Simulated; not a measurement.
# Lu2Sr2Cu2S6, a composed functional: a self-consistent calculation at fixed positions

Program: an electronic-structure code (development build), plane waves with its own PAW datasets. The cell is a slab in vacuum. It was generated, and needn't be a real material.

## Input

Lengths are in Å, energies in eV and positions fractional. Keys for the starting density, mixing and convergence are left out.

```yaml
crystal:
  lattice:
    - [10.127187, 0.0, 0.0]
    - [0.095799, -6.910968, 0.0]
    - [0.0, 0.0, 20.1511783]
  atoms:
    - { symbol: Lu, position: [0.995186, 0.080865, 0.48436387] }
    - { symbol: Lu, position: [0.505615, 0.06371, 0.49187247] }
    - { symbol: Sr, position: [0.749413, 0.557917, 0.44301311] }
    - { symbol: Sr, position: [0.238871, 0.626138, 0.53766197] }
    - { symbol: Cu, position: [0.750119, 0.234776, 0.57358399] }
    - { symbol: Cu, position: [0.250422, 0.118116, 0.57818844] }
    - { symbol: S, position: [0.917339, 0.430885, 0.55300138] }
    - { symbol: S, position: [0.447456, 0.733292, 0.42235968] }
    - { symbol: S, position: [0.060528, 0.727178, 0.42181156] }
    - { symbol: S, position: [0.557451, 0.431196, 0.55026647] }
    - { symbol: S, position: [0.755181, 0.946275, 0.50395931] }
    - { symbol: S, position: [0.249078, 0.222786, 0.47479807] }
kpoints:
  mp_grid: { grid: [2, 3, 1], shift: [0.5, 0.5, 0.0] }
magnetization:
  spin_polarized: false
scf:
  occupations: { method: fermi_dirac, width: 0.0138 }
  lower_state_search: "off"
hamiltonian:
  pseudopotentials: { kind: paw }
  xc: { exchange: b88, correlation: pbe }
efield:
  axis: 3
  dipole_correction: true
  amplitude: 0.24
basis:
  ecutwfc: 420
```

## Result

- Free energy: -55358.5734 eV per cell, -4613.2144 eV per atom (its zero depends on the PAW datasets)
- Energy extrapolated to zero smearing: -55358.5653 eV per cell
- Valence electrons: 144
- k-points at the start of the run: 3
- Spin: not polarised

Electrons near each atom are the smooth valence density's integral over a sphere (radii in Å: Lu 1.40, Sr 1.40, Cu 1.40, S 1.32). The spheres may overlap, only waves up to 11 Å⁻¹ are summed, and the values aren't ionic charges.

| Atom | Electrons |
|---|---|
| Lu 1 | 22.68 |
| Lu 2 | 22.69 |
| Sr 3 | 7.98 |
| Sr 4 | 7.93 |
| Cu 5 | 18.48 |
| Cu 6 | 18.30 |
| S 7 | 5.27 |
| S 8 | 5.14 |
| S 9 | 5.14 |
| S 10 | 5.19 |
| S 11 | 5.38 |
| S 12 | 5.32 |

Long-wave Fourier components of the smooth valence density, as its integral over the cell times exp(-iG·r), in electrons:

| h k l | d, Å | Re | Im |
|---|---|---|---|
| 0 0 1 | 20.151 | -135 | 9.77 |
| 1 0 0 | 10.126 | 0.27 | 2.37 |
| 0 0 2 | 10.076 | 110 | -17.0 |
| 1 0 1 | 9.048 | 0.73 | -3.57 |
| 1 0 -1 | 9.048 | -1.07 | -1.63 |
| 1 0 2 | 7.142 | -1.80 | 5.00 |
| 1 0 -2 | 7.142 | 1.61 | 1.21 |
| 0 1 0 | 6.911 | 37.1 | -38.0 |
| 0 0 3 | 6.717 | -76.0 | 19.6 |
| 0 1 1 | 6.537 | -18.9 | 38.6 |
| 0 1 -1 | 6.537 | -53.9 | 33.1 |
| 1 1 0 | 5.745 | 6.38 | -12.9 |
| 0 1 2 | 5.699 | 4.64 | -33.7 |
| 0 1 -2 | 5.699 | 63.9 | -25.9 |

This state isn't known to be the ground state.
